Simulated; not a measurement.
# ZrMg4Ge3, PBE: a self-consistent calculation at fixed positions

Program: an electronic-structure code (development build), plane waves with its own PAW datasets. The cell is a known structure type with other elements put in, then strained and with its atoms displaced. It was generated, and needn't be a real material.

## Input

Lengths are in Å, energies in eV and positions fractional. Keys for the starting density, mixing and convergence are left out.

```yaml
crystal:
  lattice:
    - [4.389421, -0.000893, 0.000393]
    - [-0.000893, 4.391291, -0.000707]
    - [0.000742, -0.001335, 8.285728]
  atoms:
    - { symbol: Zr, position: [0.991419, 0.999465, 0.99818] }
    - { symbol: Mg, position: [0.992756, 0.491709, 0.323725] }
    - { symbol: Mg, position: [0.506698, 0.997792, 0.319684] }
    - { symbol: Mg, position: [0.008734, 0.501069, 0.678687] }
    - { symbol: Mg, position: [0.500678, 0.007062, 0.681691] }
    - { symbol: Ge, position: [0.009695, 0.996037, 0.504149] }
    - { symbol: Ge, position: [0.495467, 0.502039, 0.146228] }
    - { symbol: Ge, position: [0.491496, 0.492469, 0.851713] }
kpoints:
  mp_grid: { grid: [4, 4, 2], shift: [0.0, 0.0, 0.0] }
magnetization:
  spin_polarized: false
scf:
  occupations: { method: fermi_dirac }
  lower_state_search: "off"
hamiltonian:
  pseudopotentials: { kind: paw }
  xc: pbe
basis:
  ecutwfc: 420
```

## Result

- Free energy: -24764.5047 eV per cell, -3095.5631 eV per atom (its zero depends on the PAW datasets)
- Energy extrapolated to zero smearing: -24764.4528 eV per cell
- Valence electrons: 94
- k-points at the start of the run: 20
- Spin: not polarised

Electrons near each atom are the smooth valence density's integral over a sphere (radii in Å: Zr 1.40, Mg 1.40, Ge 1.40). The spheres may overlap, only waves up to 11 Å⁻¹ are summed, and the values aren't ionic charges.

| Atom | Electrons |
|---|---|
| Zr 1 | 9.74 |
| Mg 2 | 9.13 |
| Mg 3 | 9.13 |
| Mg 4 | 9.16 |
| Mg 5 | 9.16 |
| Ge 6 | 13.27 |
| Ge 7 | 13.12 |
| Ge 8 | 13.13 |

Long-wave Fourier components of the smooth valence density, as its integral over the cell times exp(-iG·r), in electrons:

| h k l | d, Å | Re | Im |
|---|---|---|---|
| 0 0 1 | 8.286 | -2.74 | 0.67 |
| 0 1 0 | 4.391 | -3.19 | -0.71 |
| 1 0 0 | 4.389 | -3.23 | -0.91 |
| 0 0 2 | 4.143 | -7.48 | -0.26 |
| 0 1 -1 | 3.881 | -17.0 | -0.48 |
| 0 1 1 | 3.880 | -16.0 | 0.04 |
| 1 0 1 | 3.879 | -15.9 | 0.73 |
| 1 0 -1 | 3.878 | -18.4 | 0.11 |
| 1 -1 0 | 3.105 | 6.97 | 0.44 |
| 1 1 0 | 3.104 | 6.98 | 1.44 |
| 0 1 -2 | 3.014 | 19.9 | 1.04 |
| 1 0 2 | 3.013 | 20.9 | -0.45 |
| 0 1 2 | 3.013 | 21.1 | 0.37 |
| 1 0 -2 | 3.013 | 22.0 | 0.03 |

This state isn't known to be the ground state.
